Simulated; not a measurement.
# Sr2Cd2Bi2, PBE: a self-consistent calculation at fixed positions

Program: an electronic-structure code (development build), plane waves with its own PAW datasets. The cell is a known structure type with other elements put in, then strained and with its atoms displaced. It was generated, and needn't be a real material.

## Input

Lengths are in Å, energies in eV and positions fractional. Keys for the starting density, mixing and convergence are left out.

```yaml
crystal:
  lattice:
    - [4.954713, -0.014917, -0.023459]
    - [-2.490275, 4.289159, 0.062133]
    - [-0.040799, 0.101219, 8.561568]
  atoms:
    - { symbol: Sr, position: [0.949848, 0.957396, 0.008593] }
    - { symbol: Sr, position: [0.974907, 0.968055, 0.500394] }
    - { symbol: Cd, position: [0.329918, 0.675735, 0.22337] }
    - { symbol: Cd, position: [0.676964, 0.376681, 0.755092] }
    - { symbol: Bi, position: [0.29864, 0.652151, 0.739744] }
    - { symbol: Bi, position: [0.695446, 0.371445, 0.236079] }
kpoints:
  mp_grid: { grid: [4, 4, 2], shift: [0.0, 0.0, 0.0] }
magnetization:
  spin_polarized: false
scf:
  occupations: { method: fermi_dirac }
  lower_state_search: "off"
hamiltonian:
  pseudopotentials: { kind: paw }
  xc: pbe
basis:
  ecutwfc: 420
```

## Result

- Free energy: -48392.6041 eV per cell, -8065.4340 eV per atom (its zero depends on the PAW datasets)
- Energy extrapolated to zero smearing: -48392.5409 eV per cell
- Valence electrons: 90
- k-points at the start of the run: 20
- Spin: not polarised

Electrons near each atom are the smooth valence density's integral over a sphere (radii in Å: Sr 1.40, Cd 1.40, Bi 1.40). The spheres may overlap, only waves up to 11 Å⁻¹ are summed, and the values aren't ionic charges.

| Atom | Electrons |
|---|---|
| Sr 1 | 8.07 |
| Sr 2 | 8.02 |
| Cd 3 | 18.86 |
| Cd 4 | 18.86 |
| Bi 5 | 13.00 |
| Bi 6 | 13.02 |

Long-wave Fourier components of the smooth valence density, as its integral over the cell times exp(-iG·r), in electrons:

| h k l | d, Å | Re | Im |
|---|---|---|---|
| 0 0 1 | 8.559 | 4.08 | -0.18 |
| 1 -1 0 | 4.299 | -12.7 | -3.09 |
| 0 1 0 | 4.281 | -20.0 | 7.17 |
| 0 0 2 | 4.280 | -39.8 | -8.28 |
| 1 0 0 | 4.277 | -9.31 | 3.23 |
| 1 -1 -1 | 3.873 | -12.1 | -1.05 |
| 0 1 1 | 3.865 | 7.39 | -2.16 |
| 1 0 1 | 3.832 | -10.1 | 1.06 |
| 1 0 -1 | 3.821 | 6.55 | -0.04 |
| 1 -1 1 | 3.811 | 8.91 | 2.87 |
| 0 1 -1 | 3.793 | -11.1 | 4.55 |
| 1 -1 -2 | 3.064 | 25.1 | 0.08 |
| 0 1 2 | 3.063 | 39.3 | 1.84 |
| 1 0 2 | 3.031 | 21.9 | 3.43 |

This state isn't known to be the ground state.
